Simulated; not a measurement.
# HoPt2Ge2, r2SCAN: a self-consistent calculation at fixed positions

Program: an electronic-structure code (development build), plane waves with its own PAW datasets. The cell is a known structure type with other elements put in, then strained and with its atoms displaced. It was generated, and needn't be a real material.

## Input

Lengths are in Å, energies in eV and positions fractional. Keys for the starting density, mixing and convergence are left out.

```yaml
crystal:
  lattice:
    - [-0.003451, 4.151078, 0.029969]
    - [4.066096, -0.003451, -0.046716]
    - [2.088736, 2.036982, -5.139791]
  atoms:
    - { symbol: Ho, position: [0.992753, 0.0875, 0.971316] }
    - { symbol: Pt, position: [0.760238, 0.258154, 0.539852] }
    - { symbol: Pt, position: [0.281677, 0.758052, 0.474983] }
    - { symbol: Ge, position: [0.39992, 0.323334, 0.259013] }
    - { symbol: Ge, position: [0.60397, 0.6255, 0.783891] }
kpoints:
  mp_grid: { grid: [5, 5, 4], shift: [0.5, 0.5, 0.0] }
magnetization:
  spin_polarized: false
scf:
  occupations: { method: gaussian, width: 0.0236 }
  lower_state_search: standard
hamiltonian:
  pseudopotentials: { kind: paw }
  xc: r2scan
basis:
  ecutwfc: 500
```

## Result

- Free energy: -45010.0202 eV per cell, -9002.0040 eV per atom (its zero depends on the PAW datasets)
- Energy extrapolated to zero smearing: -45010.0156 eV per cell
- Valence electrons: 85
- k-points at the start of the run: 51
- Spin: not polarised

Electrons near each atom are the smooth valence density's integral over a sphere (radii in Å: Ho 1.40, Pt 1.40, Ge 1.40). The spheres may overlap, only waves up to 11 Å⁻¹ are summed, and the values aren't ionic charges.

| Atom | Electrons |
|---|---|
| Ho 1 | 18.98 |
| Pt 2 | 17.32 |
| Pt 3 | 17.42 |
| Ge 4 | 13.80 |
| Ge 5 | 13.55 |

Long-wave Fourier components of the smooth valence density, as its integral over the cell times exp(-iG·r), in electrons:

| h k l | d, Å | Re | Im |
|---|---|---|---|
| 0 0 1 | 5.130 | -10.2 | 4.28 |
| 1 0 0 | 3.867 | -3.68 | 1.19 |
| 1 0 1 | 3.829 | -2.56 | 6.27 |
| 0 1 1 | 3.809 | 1.15 | -6.70 |
| 0 1 0 | 3.751 | 0.74 | -10.1 |
| 1 -1 0 | 2.906 | 7.69 | 6.03 |
| 1 1 1 | 2.902 | 11.0 | 0.83 |
| 1 0 -1 | 2.658 | 27.0 | -0.93 |
| 0 1 2 | 2.647 | 12.5 | -2.11 |
| 1 0 2 | 2.621 | 29.4 | -0.04 |
| 0 1 -1 | 2.588 | 18.0 | -4.16 |
| 0 0 2 | 2.565 | 11.2 | 7.33 |
| 1 -1 -1 | 2.558 | 35.3 | 3.99 |
| 1 1 2 | 2.533 | 31.3 | -6.78 |

This state isn't known to be the ground state.
